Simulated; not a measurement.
# Co2O2, PBE +U: a self-consistent calculation at fixed positions

Program: an electronic-structure code (development build), plane waves with its own PAW datasets. The cell is a known structure type with other elements put in, at an estimated volume. It was generated, and needn't be a real material.

## Input

Lengths are in Å, energies in eV and positions fractional. Keys for the starting density, mixing and convergence are left out.

```yaml
crystal:
  lattice:
    - [2.17957038, 2.17957038, 0.0]
    - [-2.17957038, 2.17957038, 0.0]
    - [0.0, 0.0, 4.35914077]
  atoms:
    - { symbol: Co, position: [0.0, 0.0, 0.0], spin: 3.0 }
    - { symbol: Co, position: [0.5, 0.5, 0.5], spin: 3.0 }
    - { symbol: O, position: [0.0, 0.0, 0.5] }
    - { symbol: O, position: [0.5, 0.5, 0.0] }
kpoints:
  mp_grid: { grid: [6, 6, 4], shift: [0.0, 0.0, 0.0] }
magnetization:
  spin_polarized: true
scf:
  occupations: { method: fermi_dirac }
hamiltonian:
  pseudopotentials: { kind: paw }
  xc: pbe
  hubbard:
    sites: [{ species: Co, l: d, u_eff: 6.16 }]
    projectors: all-electron-ortho-atomic
basis:
  ecutwfc: 420
```

## Result

- Free energy: -11382.1019 eV per cell, -2845.5255 eV per atom (its zero depends on the PAW datasets)
- Energy extrapolated to zero smearing: -11382.1019 eV per cell
- Valence electrons: 46
- k-points at the start of the run: 76 (the crystal's symmetry wasn't imposed)
- Spin: collinear
- Total spin moment of the cell: about 6.0 μB

Electrons near each atom are the smooth valence density's integral over a sphere (radii in Å: Co 1.39, O 0.95). The spheres may overlap, only waves up to 11 Å⁻¹ are summed, and the values aren't ionic charges. The spin moments are the program's own, from other spheres that don't overlap.

| Atom | Electrons | Spin moment, μB |
|---|---|---|
| Co 1 | 16.20 | 2.68 |
| Co 2 | 16.20 | 2.68 |
| O 3 | 5.75 | 0.15 |
| O 4 | 5.75 | 0.15 |

Long-wave Fourier components of the smooth valence density, as its integral over the cell times exp(-iG·r), in electrons:

| h k l | d, Å | Re | Im |
|---|---|---|---|
| 0 1 1 | 2.517 | 14.7 | 0.00 |
| 0 1 -1 | 2.517 | 14.8 | 0.00 |
| 1 0 1 | 2.517 | 14.7 | 0.00 |
| 1 0 -1 | 2.517 | 14.7 | 0.00 |
| 0 0 2 | 2.180 | 27.2 | 0.00 |
| 1 1 0 | 2.180 | 27.2 | 0.00 |
| 1 -1 0 | 2.180 | 27.2 | 0.00 |
| 1 1 2 | 1.541 | 18.4 | 0.00 |
| 1 1 -2 | 1.541 | 18.7 | 0.00 |
| 1 -1 2 | 1.541 | 18.7 | 0.00 |
| 1 -1 -2 | 1.541 | 18.4 | 0.00 |
| 0 2 0 | 1.541 | 18.7 | 0.00 |
| 2 0 0 | 1.541 | 18.4 | 0.00 |
| 0 1 3 | 1.314 | 9.17 | 0.00 |

This state isn't known to be the ground state.
